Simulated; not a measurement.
# Zr6In2, PBE: a self-consistent calculation at fixed positions

Program: an electronic-structure code (development build), plane waves with its own PAW datasets. The cell is strained, with displaced atoms. It was generated, and needn't be a real material.

## Input

Lengths are in Å, energies in eV and positions fractional. Keys for the starting density, mixing and convergence are left out.

```yaml
crystal:
  lattice:
    - [4.358008, 0.009431, -4.347058]
    - [-0.001983, 4.372219, -0.011414]
    - [4.406115, -0.013397, 4.395165]
  atoms:
    - { symbol: Zr, position: [0.249357, 0.489031, 0.753711] }
    - { symbol: Zr, position: [0.760729, 0.490464, 0.244825] }
    - { symbol: Zr, position: [0.998186, 0.00331, 0.502425] }
    - { symbol: Zr, position: [0.499068, 0.999295, 0.004704] }
    - { symbol: Zr, position: [0.246148, 0.494504, 0.240865] }
    - { symbol: Zr, position: [0.766583, 0.502747, 0.744838] }
    - { symbol: In, position: [0.006114, 0.990081, 0.000937] }
    - { symbol: In, position: [0.500554, 0.999037, 0.499941] }
kpoints:
  mp_grid: { grid: [3, 4, 3], shift: [0.5, 0.5, 0.0] }
magnetization:
  spin_polarized: false
scf:
  occupations: { method: fermi_dirac }
  lower_state_search: "off"
hamiltonian:
  pseudopotentials: { kind: paw }
  xc: pbe
basis:
  ecutwfc: 420
```

## Result

- Free energy: -36300.4585 eV per cell, -4537.5573 eV per atom (its zero depends on the PAW datasets)
- Energy extrapolated to zero smearing: -36300.3439 eV per cell
- Valence electrons: 98
- k-points at the start of the run: 18
- Spin: not polarised

Electrons near each atom are the smooth valence density's integral over a sphere (radii in Å: Zr 1.40, In 1.40). The spheres may overlap, only waves up to 11 Å⁻¹ are summed, and the values aren't ionic charges.

| Atom | Electrons |
|---|---|
| Zr 1 | 10.18 |
| Zr 2 | 10.18 |
| Zr 3 | 10.19 |
| Zr 4 | 10.15 |
| Zr 5 | 10.19 |
| Zr 6 | 10.18 |
| In 7 | 11.79 |
| In 8 | 11.73 |

Long-wave Fourier components of the smooth valence density, as its integral over the cell times exp(-iG·r), in electrons:

| h k l | d, Å | Re | Im |
|---|---|---|---|
| 0 0 1 | 6.223 | 0.80 | -0.20 |
| 1 0 0 | 6.155 | 1.99 | -0.41 |
| 1 0 1 | 4.382 | 2.90 | -0.79 |
| 0 1 0 | 4.372 | 2.87 | -0.71 |
| 1 0 -1 | 4.371 | 2.83 | -1.72 |
| 0 1 -1 | 3.585 | -0.30 | 0.80 |
| 0 1 1 | 3.570 | -0.91 | 0.47 |
| 1 1 0 | 3.570 | -1.87 | 0.07 |
| 1 -1 0 | 3.559 | -1.03 | -0.50 |
| 0 0 2 | 3.112 | 3.47 | -1.87 |
| 1 1 -1 | 3.099 | 3.45 | 1.26 |
| 1 -1 1 | 3.096 | 3.41 | 0.24 |
| 1 1 1 | 3.094 | 3.36 | 0.15 |
| 1 -1 -1 | 3.083 | 3.36 | -1.38 |

This state isn't known to be the ground state.
